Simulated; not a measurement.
# Ca2Bi4, PBE: a self-consistent calculation at fixed positions

Program: an electronic-structure code (development build), plane waves with its own PAW datasets. The cell is strained, with displaced atoms. It was generated, and needn't be a real material.

## Input

Lengths are in Å, energies in eV and positions fractional. Keys for the starting density, mixing and convergence are left out.

```yaml
crystal:
  lattice:
    - [4.753573, 0.037053, 0.0569]
    - [2.309461, -8.56831, 0.106473]
    - [-0.055878, 0.04217, -4.653498]
  atoms:
    - { symbol: Ca, position: [0.126254, 0.812841, 0.682677] }
    - { symbol: Ca, position: [0.027977, 0.144511, 0.264377] }
    - { symbol: Bi, position: [0.485201, 0.133347, 0.733305] }
    - { symbol: Bi, position: [0.54049, 0.899861, 0.243146] }
    - { symbol: Bi, position: [0.730114, 0.531462, 0.752488] }
    - { symbol: Bi, position: [0.309728, 0.47761, 0.276972] }
kpoints:
  mp_grid: { grid: [4, 2, 4], shift: [0.0, 0.0, 0.5] }
magnetization:
  spin_polarized: false
scf:
  occupations: { method: fermi_dirac }
  lower_state_search: "off"
hamiltonian:
  pseudopotentials: { kind: paw }
  xc: pbe
basis:
  ecutwfc: 420
```

## Result

- Free energy: -53222.1128 eV per cell, -8870.3521 eV per atom (its zero depends on the PAW datasets)
- Energy extrapolated to zero smearing: -53222.0797 eV per cell
- Valence electrons: 80
- k-points at the start of the run: 16
- Spin: not polarised

Electrons near each atom are the smooth valence density's integral over a sphere (radii in Å: Ca 1.40, Bi 1.40). The spheres may overlap, only waves up to 11 Å⁻¹ are summed, and the values aren't ionic charges.

| Atom | Electrons |
|---|---|
| Ca 1 | 8.43 |
| Ca 2 | 8.51 |
| Bi 3 | 12.92 |
| Bi 4 | 12.99 |
| Bi 5 | 12.80 |
| Bi 6 | 12.80 |

Long-wave Fourier components of the smooth valence density, as its integral over the cell times exp(-iG·r), in electrons:

| h k l | d, Å | Re | Im |
|---|---|---|---|
| 0 1 0 | 8.585 | 2.30 | -0.12 |
| 0 0 1 | 4.652 | -6.17 | -0.55 |
| 1 0 0 | 4.599 | -14.9 | -4.13 |
| 1 1 0 | 4.561 | -6.47 | -0.64 |
| 0 2 0 | 4.293 | 15.5 | -3.49 |
| 0 1 -1 | 4.122 | 0.62 | 2.59 |
| 0 1 1 | 4.059 | -1.21 | -4.18 |
| 1 -1 0 | 3.685 | -1.67 | -2.69 |
| 1 2 0 | 3.628 | -5.87 | 1.69 |
| 1 1 -1 | 3.304 | -3.24 | -4.17 |
| 1 0 -1 | 3.301 | 9.61 | 3.74 |
| 1 0 1 | 3.241 | -11.8 | 3.33 |
| 1 1 1 | 3.212 | -1.88 | -1.28 |
| 0 2 -1 | 3.184 | -11.6 | 5.63 |

This state isn't known to be the ground state.
